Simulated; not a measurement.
# F10Zr4Mn2, a composed functional: a self-consistent calculation at fixed positions

Program: an electronic-structure code (development build), plane waves with its own PAW datasets. The cell is a known structure type with other elements put in, then strained and with its atoms displaced. It was generated, and needn't be a real material.

## Input

Lengths are in Å, energies in eV and positions fractional. Keys for the starting density, mixing and convergence are left out.

```yaml
crystal:
  lattice:
    - [-0.000954, 5.320207, -0.002387]
    - [5.393987, -2.661069, -0.012134]
    - [3.031479, 0.00277, -7.408012]
  atoms:
    - { symbol: F, position: [0.214014, 0.997968, 0.750281] }
    - { symbol: F, position: [0.77591, 0.987552, 0.255501] }
    - { symbol: F, position: [0.026613, 0.349589, 0.861202] }
    - { symbol: F, position: [0.673396, 0.641918, 0.646935] }
    - { symbol: F, position: [0.975056, 0.648151, 0.150203] }
    - { symbol: F, position: [0.333046, 0.365553, 0.351549] }
    - { symbol: Zr, position: [0.654913, 0.274851, 0.753283] }
    - { symbol: Zr, position: [0.368792, 0.723753, 0.748024] }
    - { symbol: Zr, position: [0.354084, 0.726299, 0.245914] }
    - { symbol: Zr, position: [0.625958, 0.267063, 0.251781] }
    - { symbol: Mn, position: [0.997845, 0.988842, 0.995772] }
    - { symbol: Mn, position: [0.998667, 0.005359, 0.498093] }
    - { symbol: F, position: [0.382628, 0.162597, 0.042752] }
    - { symbol: F, position: [0.213638, 0.829718, 0.450311] }
    - { symbol: F, position: [0.599821, 0.821939, 0.954566] }
    - { symbol: F, position: [0.784761, 0.173939, 0.544506] }
kpoints:
  mp_grid: { grid: [4, 4, 3], shift: [0.0, 0.0, 0.5] }
magnetization:
  spin_polarized: false
scf:
  occupations: { method: fermi_dirac }
  lower_state_search: "off"
hamiltonian:
  pseudopotentials: { kind: paw }
  xc: { exchange: { pbe: 0.5, rpw86: 0.5 }, correlation: pbe }
basis:
  ecutwfc: 420
```

## Result

- Free energy: -32750.5758 eV per cell, -2046.9110 eV per atom (its zero depends on the PAW datasets)
- Energy extrapolated to zero smearing: -32750.2295 eV per cell
- Valence electrons: 148
- k-points at the start of the run: 26
- Spin: not polarised

Electrons near each atom are the smooth valence density's integral over a sphere (radii in Å: F 0.96, Zr 1.40, Mn 1.40). The spheres may overlap, only waves up to 11 Å⁻¹ are summed, and the values aren't ionic charges.

| Atom | Electrons |
|---|---|
| F 1 | 6.75 |
| F 2 | 6.76 |
| F 3 | 6.81 |
| F 4 | 6.81 |
| F 5 | 6.82 |
| F 6 | 6.82 |
| Zr 7 | 10.31 |
| Zr 8 | 10.30 |
| Zr 9 | 10.40 |
| Zr 10 | 10.27 |
| Mn 11 | 14.91 |
| Mn 12 | 14.84 |
| F 13 | 6.76 |
| F 14 | 6.75 |
| F 15 | 6.76 |
| F 16 | 6.76 |

Long-wave Fourier components of the smooth valence density, as its integral over the cell times exp(-iG·r), in electrons:

| h k l | d, Å | Re | Im |
|---|---|---|---|
| 0 0 1 | 7.401 | 0.30 | -0.21 |
| 0 1 1 | 5.142 | 1.03 | 1.08 |
| 0 1 0 | 4.987 | 29.8 | 1.34 |
| 1 -1 0 | 4.695 | 4.58 | 0.18 |
| 1 0 0 | 4.693 | 5.31 | -0.01 |
| 1 0 1 | 4.332 | -2.91 | -0.12 |
| 1 -1 -1 | 4.330 | 1.78 | -1.20 |
| 0 1 2 | 3.728 | 36.4 | 0.39 |
| 0 0 2 | 3.700 | -4.06 | 1.88 |
| 1 -1 1 | 3.679 | -1.19 | -0.74 |
| 1 0 -1 | 3.675 | 0.94 | -1.64 |
| 0 1 -1 | 3.555 | -0.61 | 1.22 |
| 1 0 2 | 3.199 | 41.8 | 0.54 |
| 1 -1 -2 | 3.197 | 42.2 | -0.66 |

This state isn't known to be the ground state.
